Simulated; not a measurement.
# AuF5CdSb, PBE: a self-consistent calculation at fixed positions

Program: an electronic-structure code (development build), plane waves with its own PAW datasets. The cell is a crystal's, with a point defect. It was generated, and needn't be a real material.

## Input

Lengths are in Å, energies in eV and positions fractional. Keys for the starting density, mixing and convergence are left out.

```yaml
crystal:
  lattice:
    - [6.478187, -0.046271, 0.091928]
    - [-0.003993, 5.788661, -0.046601]
    - [-0.594116, -1.327337, 3.976148]
  atoms:
    - { symbol: Au, position: [0.979452, 0.006047, 0.02173] }
    - { symbol: F, position: [0.120159, 0.241973, 0.819081] }
    - { symbol: F, position: [0.850646, 0.73585, 0.231482] }
    - { symbol: F, position: [0.466107, 0.518195, 0.45633] }
    - { symbol: F, position: [0.681078, 0.097501, 0.85366] }
    - { symbol: F, position: [0.337799, 0.872939, 0.115248] }
    - { symbol: Cd, position: [0.477239, 0.48652, 0.977216] }
    - { symbol: Sb, position: [0.036062, 0.54914, 0.474401] }
kpoints:
  mp_grid: { grid: [3, 4, 5], shift: [0.0, 0.0, 0.5] }
magnetization:
  spin_polarized: false
scf:
  occupations: { method: fermi_dirac }
  lower_state_search: "off"
hamiltonian:
  pseudopotentials: { kind: paw }
  xc: pbe
basis:
  ecutwfc: 420
```

## Result

- Free energy: -31925.4606 eV per cell, -3990.6826 eV per atom (its zero depends on the PAW datasets)
- Energy extrapolated to zero smearing: -31925.3963 eV per cell
- Valence electrons: 89
- k-points at the start of the run: 31
- Spin: not polarised

Electrons near each atom are the smooth valence density's integral over a sphere (radii in Å: Au 1.40, F 0.96, Cd 1.40, Sb 1.40). The spheres may overlap, only waves up to 11 Å⁻¹ are summed, and the values aren't ionic charges.

| Atom | Electrons |
|---|---|
| Au 1 | 17.70 |
| F 2 | 6.65 |
| F 3 | 6.69 |
| F 4 | 6.69 |
| F 5 | 6.62 |
| F 6 | 6.58 |
| Cd 7 | 18.56 |
| Sb 8 | 12.82 |

Long-wave Fourier components of the smooth valence density, as its integral over the cell times exp(-iG·r), in electrons:

| h k l | d, Å | Re | Im |
|---|---|---|---|
| 1 0 0 | 6.420 | 7.26 | -3.57 |
| 0 1 0 | 5.475 | -9.28 | 3.26 |
| 1 -1 0 | 4.275 | 22.8 | 6.54 |
| 1 1 0 | 4.065 | 19.8 | 9.42 |
| 0 0 1 | 3.973 | 24.6 | -2.69 |
| 0 1 -1 | 3.867 | 2.67 | -7.39 |
| 1 0 -1 | 3.602 | -7.61 | 4.58 |
| 1 1 -1 | 3.461 | 29.9 | -4.69 |
| 2 0 0 | 3.210 | 31.3 | 5.85 |
| 1 0 1 | 3.192 | -6.07 | -1.84 |
| 1 -1 1 | 3.182 | 15.0 | 3.36 |
| 2 -1 0 | 2.833 | -3.15 | 0.04 |
| 0 1 1 | 2.811 | 31.7 | -4.04 |
| 0 2 0 | 2.738 | 26.1 | -5.61 |

This state isn't known to be the ground state.
